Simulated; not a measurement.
# Cu3Fe3Te6, PBEsol: a self-consistent calculation at fixed positions

Program: an electronic-structure code (development build), plane waves with its own PAW datasets. The cell is a known structure type with other elements put in, at an estimated volume. It was generated, and needn't be a real material.

## Input

Lengths are in Å, energies in eV and positions fractional. Keys for the starting density, mixing and convergence are left out.

```yaml
crystal:
  lattice:
    - [3.678662, 6.371627, 0.0]
    - [-3.678662, 6.371627, 0.0]
    - [0.0, 0.0, 5.508313]
  atoms:
    - { symbol: Cu, position: [0.0, 0.0, 0.0] }
    - { symbol: Fe, position: [0.5, 0.5, 0.5] }
    - { symbol: Fe, position: [0.0, 0.5, 0.5] }
    - { symbol: Fe, position: [0.5, 0.0, 0.5] }
    - { symbol: Te, position: [0.1667, 0.6666, 0.75] }
    - { symbol: Te, position: [0.1667, 0.1667, 0.75] }
    - { symbol: Te, position: [0.6666, 0.1667, 0.75] }
    - { symbol: Te, position: [0.8333, 0.3334, 0.25] }
    - { symbol: Te, position: [0.3334, 0.8333, 0.25] }
    - { symbol: Te, position: [0.8333, 0.8333, 0.25] }
    - { symbol: Cu, position: [0.3333, 0.3334, 0.25] }
    - { symbol: Cu, position: [0.6667, 0.6666, 0.75] }
kpoints:
  mp_grid: { grid: [3, 3, 3], shift: [0.0, 0.0, 0.5] }
magnetization:
  spin_polarized: false
scf:
  occupations: { method: fermi_dirac }
  lower_state_search: "off"
hamiltonian:
  pseudopotentials: { kind: paw }
  xc: pbesol
basis:
  ecutwfc: 420
```

## Result

- Free energy: -74516.9924 eV per cell, -6209.7494 eV per atom (its zero depends on the PAW datasets)
- Energy extrapolated to zero smearing: -74516.7073 eV per cell
- Valence electrons: 201
- k-points at the start of the run: 10
- Spin: not polarised

Electrons near each atom are the smooth valence density's integral over a sphere (radii in Å: Cu 1.40, Fe 1.40, Te 1.40). The spheres may overlap, only waves up to 11 Å⁻¹ are summed, and the values aren't ionic charges.

| Atom | Electrons |
|---|---|
| Cu 1 | 19.00 |
| Fe 2 | 15.85 |
| Fe 3 | 15.85 |
| Fe 4 | 15.85 |
| Te 5 | 14.14 |
| Te 6 | 14.14 |
| Te 7 | 14.14 |
| Te 8 | 14.14 |
| Te 9 | 14.14 |
| Te 10 | 14.14 |
| Cu 11 | 18.19 |
| Cu 12 | 18.19 |

Long-wave Fourier components of the smooth valence density, as the integral over the cell of the density times exp(-iG·r), in electrons:

| h k l | d, Å | Re | Im |
|---|---|---|---|
| 0 1 0 | 6.372 | -0.93 | 0.00 |
| 1 0 0 | 6.372 | -0.91 | 0.00 |
| 1 1 0 | 6.372 | -0.91 | 0.00 |
| 0 0 1 | 5.508 | -25.7 | 0.00 |
| 0 1 1 | 4.167 | 21.7 | 0.00 |
| 0 1 -1 | 4.167 | 37.5 | 0.00 |
| 1 0 1 | 4.167 | 21.7 | 0.00 |
| 1 0 -1 | 4.167 | 37.6 | 0.00 |
| 1 1 1 | 4.167 | 37.6 | 0.00 |
| 1 1 -1 | 4.167 | 21.7 | 0.00 |
| 1 2 0 | 3.679 | 12.7 | 0.00 |
| 1 -1 0 | 3.679 | 12.7 | 0.00 |
| 2 1 0 | 3.679 | 12.7 | 0.00 |
| 0 2 0 | 3.186 | 6.14 | 0.00 |

This state isn't known to be the ground state. Spin polarisation was switched off, and a magnetic state may lie much lower.
